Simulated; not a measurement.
# Rh4Al8, PBE: a self-consistent calculation at fixed positions

Program: an electronic-structure code (development build), plane waves with its own PAW datasets. The cell is a known structure type with other elements put in, at an estimated volume. It was generated, and needn't be a real material.

## Input

Lengths are in Å, energies in eV and positions fractional. Keys for the starting density, mixing and convergence are left out.

```yaml
crystal:
  lattice:
    - [5.464602, 0.0, 0.0]
    - [0.0, 5.464602, 0.0]
    - [0.0, 0.0, 5.464602]
  atoms:
    - { symbol: Rh, position: [0.0, 0.0, 0.0] }
    - { symbol: Rh, position: [0.5, 0.0, 0.5] }
    - { symbol: Rh, position: [0.5, 0.5, 0.0] }
    - { symbol: Rh, position: [0.0, 0.5, 0.5] }
    - { symbol: Al, position: [0.383, 0.383, 0.383] }
    - { symbol: Al, position: [0.117, 0.617, 0.883] }
    - { symbol: Al, position: [0.883, 0.117, 0.617] }
    - { symbol: Al, position: [0.617, 0.883, 0.117] }
    - { symbol: Al, position: [0.617, 0.617, 0.617] }
    - { symbol: Al, position: [0.883, 0.383, 0.117] }
    - { symbol: Al, position: [0.117, 0.883, 0.383] }
    - { symbol: Al, position: [0.383, 0.117, 0.883] }
kpoints:
  mp_grid: { grid: [4, 4, 4], shift: [0.0, 0.0, 0.0] }
magnetization:
  spin_polarized: false
scf:
  occupations: { method: fermi_dirac }
  lower_state_search: "off"
hamiltonian:
  pseudopotentials: { kind: paw }
  xc: pbe
basis:
  ecutwfc: 420
```

## Result

- Free energy: -29905.5550 eV per cell, -2492.1296 eV per atom (its zero depends on the PAW datasets)
- Energy extrapolated to zero smearing: -29905.4633 eV per cell
- Valence electrons: 92
- k-points at the start of the run: 11
- Spin: not polarised

Electrons near each atom are the smooth valence density's integral over a sphere (radii in Å: Rh 1.40, Al 1.40). The spheres may overlap, only waves up to 11 Å⁻¹ are summed, and the values aren't ionic charges.

| Atom | Electrons |
|---|---|
| Rh 1 | 17.09 |
| Rh 2 | 17.09 |
| Rh 3 | 17.09 |
| Rh 4 | 17.09 |
| Al 5 | 2.92 |
| Al 6 | 2.92 |
| Al 7 | 2.92 |
| Al 8 | 2.92 |
| Al 9 | 2.92 |
| Al 10 | 2.92 |
| Al 11 | 2.92 |
| Al 12 | 2.92 |

Long-wave Fourier components of the smooth valence density, as its integral over the cell times exp(-iG·r), in electrons:

| h k l | d, Å | Re | Im |
|---|---|---|---|
| 1 1 1 | 3.155 | 42.9 | 0.00 |
| 1 1 -1 | 3.155 | 42.9 | 0.00 |
| 1 -1 1 | 3.155 | 42.9 | 0.00 |
| 1 -1 -1 | 3.155 | 42.9 | 0.00 |
| 0 0 2 | 2.732 | 40.0 | 0.00 |
| 0 2 0 | 2.732 | 40.0 | 0.00 |
| 2 0 0 | 2.732 | 40.0 | 0.00 |
| 0 2 1 | 2.444 | 0.48 | 0.00 |
| 0 2 -1 | 2.444 | -0.48 | 0.00 |
| 1 0 2 | 2.444 | 0.48 | 0.00 |
| 1 0 -2 | 2.444 | -0.48 | 0.00 |
| 2 1 0 | 2.444 | 0.48 | 0.00 |
| 2 -1 0 | 2.444 | -0.48 | 0.00 |
| 1 1 2 | 2.231 | 0.12 | 0.00 |

This state isn't known to be the ground state.
